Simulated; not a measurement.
# GeH3, B3LYP: a self-consistent calculation at fixed positions

Program: an electronic-structure code (development build), plane waves with its own PAW datasets. The system is an isolated atom, molecule or cluster in a periodic box.

## Input

Lengths are in Å, energies in eV and positions fractional. Keys for the starting density, mixing and convergence are left out.

```yaml
crystal:
  lattice:
    - [8.826894, 0.0, 0.0]
    - [0.0, 10.290411, 0.0]
    - [0.0, 0.0, 10.20152]
  atoms:
    - { symbol: Ge, position: [0.559259332, 0.538468898, 0.523965718], spin: 1.0 }
    - { symbol: H, position: [0.543026441, 0.605503172, 0.38905679], spin: 0.0 }
    - { symbol: H, position: [0.516756202, 0.394496828, 0.501864928], spin: 0.0 }
    - { symbol: H, position: [0.440740668, 0.592013221, 0.61094321], spin: 0.0 }
kpoints:
  mp_grid: { grid: [1, 1, 1], shift: [0, 0, 0] }
magnetization:
  spin_polarized: true
scf:
  occupations: { method: fermi_dirac }
hamiltonian:
  pseudopotentials: { kind: paw }
  xc: b3lyp
basis:
  ecutwfc: 420
```

## Result

- Free energy: -4350.5128 eV per cell, -1087.6282 eV per atom (its zero depends on the PAW datasets)
- Valence electrons: 17
- k-points at the start of the run: 1
- Spin: collinear
- Total spin moment of the cell: about 1.0 μB

Electrons near each atom are the smooth valence density's integral over a sphere (radii in Å: Ge 1.40, H 0.66). The spheres may overlap, only waves up to 11 Å⁻¹ are summed, and the values aren't ionic charges. The spin moments are the program's own, from other spheres that don't overlap.

| Atom | Electrons | Spin moment, μB |
|---|---|---|
| Ge 1 | 13.28 | 0.04 |
| H 2 | 0.68 | 0.03 |
| H 3 | 0.68 | 0.03 |
| H 4 | 0.72 | 0.03 |

Long-wave Fourier components of the smooth valence density, as its integral over the cell times exp(-iG·r), in electrons:

| h k l | d, Å | Re | Im |
|---|---|---|---|
| 0 1 0 | 10.290 | -15.4 | 3.74 |
| 0 0 1 | 10.201 | -15.7 | 2.01 |
| 1 0 0 | 8.827 | -15.1 | 4.79 |
| 0 1 1 | 7.245 | 13.9 | -5.20 |
| 0 1 -1 | 7.245 | 14.7 | -1.39 |
| 1 1 0 | 6.700 | 12.7 | -7.75 |
| 1 -1 0 | 6.700 | 14.7 | -1.18 |
| 1 0 1 | 6.675 | 13.7 | -6.33 |
| 1 0 -1 | 6.675 | 14.3 | -2.84 |
| 1 1 1 | 5.600 | -11.1 | 8.91 |
| 1 1 -1 | 5.600 | -12.5 | 5.46 |
| 1 -1 1 | 5.600 | -13.7 | 3.00 |
| 1 -1 -1 | 5.600 | -13.7 | -0.23 |
| 0 2 0 | 5.145 | 11.4 | -6.39 |

This state isn't known to be the ground state.
